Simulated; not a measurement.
# Be2C, PBEsol: a self-consistent calculation at fixed positions

Program: an electronic-structure code (development build), plane waves with its own PAW datasets. The cell matches entry 9009053 of the Crystallography Open Database, at 1.010 times its volume per atom.

## Input

Lengths are in Å, energies in eV and positions fractional. Keys for the starting density, mixing and convergence are left out.

```yaml
crystal:
  lattice:
    - [0.0, 2.172496, 2.172496]
    - [2.172496, 0.0, 2.172496]
    - [2.172496, 2.172496, 0.0]
  atoms:
    - { symbol: Be, position: [0.25, 0.25, 0.25] }
    - { symbol: Be, position: [0.75, 0.75, 0.75] }
    - { symbol: C, position: [0.0, 0.0, 0.0] }
kpoints:
  mp_grid: { grid: [7, 7, 7], shift: [0.0, 0.0, 0.0] }
magnetization:
  spin_polarized: false
scf:
  occupations: { method: cold, width: 0.0165 }
  lower_state_search: "off"
hamiltonian:
  pseudopotentials: { kind: paw }
  xc: pbesol
basis:
  ecutwfc: 420
```

## Result

- Free energy: -428.1599 eV per cell, -142.7200 eV per atom (its zero depends on the PAW datasets)
- Energy extrapolated to zero smearing: -428.1599 eV per cell
- Valence electrons: 8
- k-points at the start of the run: 20
- Spin: not polarised

Electrons near each atom are the smooth valence density's integral over a sphere (radii in Å: Be 1.31, C 1.06). The spheres may overlap, only waves up to 11 Å⁻¹ are summed, and the values aren't ionic charges.

| Atom | Electrons |
|---|---|
| Be 1 | 3.11 |
| Be 2 | 3.11 |
| C 3 | 4.14 |

Long-wave Fourier components of the smooth valence density, as its integral over the cell times exp(-iG·r), in electrons:

| h k l | d, Å | Re | Im |
|---|---|---|---|
| 0 0 1 | 2.509 | 1.99 | 0.00 |
| 0 1 0 | 2.509 | 1.99 | 0.00 |
| 1 0 0 | 2.509 | 1.99 | 0.00 |
| 1 1 1 | 2.509 | 1.99 | 0.00 |
| 0 1 1 | 2.172 | 1.15 | 0.00 |
| 1 0 1 | 2.172 | 1.15 | 0.00 |
| 1 1 0 | 2.172 | 1.15 | 0.00 |
| 0 1 -1 | 1.536 | 0.37 | 0.00 |
| 1 0 -1 | 1.536 | 0.37 | 0.00 |
| 1 1 2 | 1.536 | 0.37 | 0.00 |
| 1 2 1 | 1.536 | 0.37 | 0.00 |
| 1 -1 0 | 1.536 | 0.37 | 0.00 |
| 2 1 1 | 1.536 | 0.37 | 0.00 |
| 0 1 2 | 1.310 | 0.16 | 0.00 |

This state isn't known to be the ground state.
